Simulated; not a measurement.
# Sn2Al2Zr3, r2SCAN: a self-consistent calculation at fixed positions

Program: an electronic-structure code (development build), plane waves with its own PAW datasets. The cell is a known structure type with other elements put in, at an estimated volume. It was generated, and needn't be a real material.

## Input

Lengths are in Å, energies in eV and positions fractional. Keys for the starting density, mixing and convergence are left out.

```yaml
crystal:
  lattice:
    - [0.0, 0.0, 4.444461]
    - [4.013859, 0.0, 0.0]
    - [2.006929, 8.897462, -2.22223]
  atoms:
    - { symbol: Sn, position: [0.3584, 0.6416, 0.7168] }
    - { symbol: Sn, position: [0.6416, 0.3584, 0.2832] }
    - { symbol: Al, position: [0.4351, 0.0649, 0.8702] }
    - { symbol: Al, position: [0.5649, 0.9351, 0.1298] }
    - { symbol: Zr, position: [0.0, 0.5, 0.0] }
    - { symbol: Zr, position: [0.1832, 0.8168, 0.3664] }
    - { symbol: Zr, position: [0.8168, 0.1832, 0.6336] }
kpoints:
  mp_grid: { grid: [4, 5, 2], shift: [0.0, 0.0, 0.5] }
magnetization:
  spin_polarized: false
scf:
  occupations: { method: fermi_dirac }
  lower_state_search: "off"
hamiltonian:
  pseudopotentials: { kind: paw }
  xc: r2scan
basis:
  ecutwfc: 500
```

## Result

- Free energy: -25744.4271 eV per cell, -3677.7753 eV per atom (its zero depends on the PAW datasets)
- Energy extrapolated to zero smearing: -25744.3690 eV per cell
- Valence electrons: 70
- k-points at the start of the run: 20
- Spin: not polarised

Electrons near each atom are the smooth valence density's integral over a sphere (radii in Å: Sn 1.40, Al 1.40, Zr 1.40). The spheres may overlap, only waves up to 11 Å⁻¹ are summed, and the values aren't ionic charges.

| Atom | Electrons |
|---|---|
| Sn 1 | 12.61 |
| Sn 2 | 12.61 |
| Al 3 | 2.53 |
| Al 4 | 2.53 |
| Zr 5 | 9.75 |
| Zr 6 | 9.81 |
| Zr 7 | 9.81 |

Long-wave Fourier components of the smooth valence density, as its integral over the cell times exp(-iG·r), in electrons:

| h k l | d, Å | Re | Im |
|---|---|---|---|
| 0 0 1 | 8.898 | -5.61 | 0.00 |
| 0 0 2 | 4.449 | -13.1 | 0.00 |
| 1 0 0 | 4.312 | -0.91 | 0.00 |
| 1 0 -1 | 4.312 | -0.91 | 0.00 |
| 0 1 0 | 3.916 | -11.7 | 0.00 |
| 0 1 1 | 3.916 | -11.7 | 0.00 |
| 1 0 -2 | 3.557 | 9.68 | 0.00 |
| 1 0 1 | 3.557 | 9.68 | 0.00 |
| 0 1 -1 | 3.324 | -2.49 | 0.00 |
| 0 1 2 | 3.324 | -2.49 | 0.00 |
| 1 1 0 | 2.979 | 21.0 | 0.00 |
| 1 -1 -1 | 2.979 | 21.0 | 0.00 |
| 0 0 3 | 2.966 | 23.7 | 0.00 |
| 1 -1 -2 | 2.825 | -16.3 | 0.00 |

This state isn't known to be the ground state.
